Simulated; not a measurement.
# Y6Sb6, PBEsol: a self-consistent calculation at fixed positions

Program: an electronic-structure code (development build), plane waves with its own PAW datasets. The cell is a slab in vacuum. It was generated, and needn't be a real material.

## Input

Lengths are in Å, energies in eV and positions fractional. Keys for the starting density, mixing and convergence are left out.

```yaml
crystal:
  lattice:
    - [4.675909, 0.0, 0.0]
    - [-0.002066, -4.480075, 0.0]
    - [0.0, 0.0, 32.52007333]
  atoms:
    - { symbol: "Y", position: [0.579837, 0.725108, 0.35583176] }
    - { symbol: "Y", position: [0.993509, 0.757627, 0.53561446] }
    - { symbol: "Y", position: [0.546393, 0.814381, 0.72832175] }
    - { symbol: "Y", position: [0.01206, 0.252448, 0.27607208] }
    - { symbol: "Y", position: [0.496409, 0.26627, 0.46135191] }
    - { symbol: "Y", position: [0.987697, 0.291342, 0.63709469] }
    - { symbol: Sb, position: [0.516921, 0.758739, 0.26137703] }
    - { symbol: Sb, position: [0.089567, 0.852848, 0.43473485] }
    - { symbol: Sb, position: [0.476843, 0.788822, 0.61884854] }
    - { symbol: Sb, position: [0.055119, 0.248779, 0.3795233] }
    - { symbol: Sb, position: [0.55169, 0.268806, 0.56641004] }
    - { symbol: Sb, position: [0.012581, 0.243567, 0.73862298] }
kpoints:
  mp_grid: { grid: [4, 4, 1], shift: [0.5, 0.0, 0.0] }
magnetization:
  spin_polarized: false
scf:
  occupations: { method: fermi_dirac }
  lower_state_search: "off"
hamiltonian:
  pseudopotentials: { kind: paw }
  xc: pbesol
efield:
  axis: 3
  dipole_correction: true
basis:
  ecutwfc: 420
```

## Result

- Free energy: -61224.8351 eV per cell, -5102.0696 eV per atom (its zero depends on the PAW datasets)
- Energy extrapolated to zero smearing: -61224.6908 eV per cell
- Valence electrons: 156
- k-points at the start of the run: 8
- Spin: not polarised

Electrons near each atom are the smooth valence density's integral over a sphere (radii in Å: Y 1.40, Sb 1.40). The spheres may overlap, only waves up to 11 Å⁻¹ are summed, and the values aren't ionic charges.

| Atom | Electrons |
|---|---|
| Y 1 | 8.76 |
| Y 2 | 8.75 |
| Y 3 | 8.70 |
| Y 4 | 8.68 |
| Y 5 | 8.82 |
| Y 6 | 8.79 |
| Sb 7 | 13.15 |
| Sb 8 | 13.32 |
| Sb 9 | 13.19 |
| Sb 10 | 13.27 |
| Sb 11 | 13.22 |
| Sb 12 | 13.16 |

Long-wave Fourier components of the smooth valence density, as its integral over the cell times exp(-iG·r), in electrons:

| h k l | d, Å | Re | Im |
|---|---|---|---|
| 0 0 1 | 32.520 | -89.5 | -0.48 |
| 0 0 2 | 16.260 | -12.7 | 0.61 |
| 0 0 3 | 10.840 | 26.1 | 0.76 |
| 0 0 4 | 8.130 | 6.56 | -2.54 |
| 0 0 5 | 6.504 | 10.4 | 1.42 |
| 0 0 6 | 5.420 | -45.5 | 2.55 |
| 1 0 0 | 4.676 | -0.50 | -1.87 |
| 0 0 7 | 4.646 | 21.0 | -4.67 |
| 1 0 1 | 4.628 | -3.32 | 3.19 |
| 1 0 -1 | 4.628 | 4.25 | 3.72 |
| 1 0 2 | 4.494 | 6.65 | 13.4 |
| 1 0 -2 | 4.494 | -7.88 | -22.9 |
| 0 1 0 | 4.480 | 8.90 | -3.05 |
| 0 1 1 | 4.438 | 4.65 | 3.64 |

This state isn't known to be the ground state.
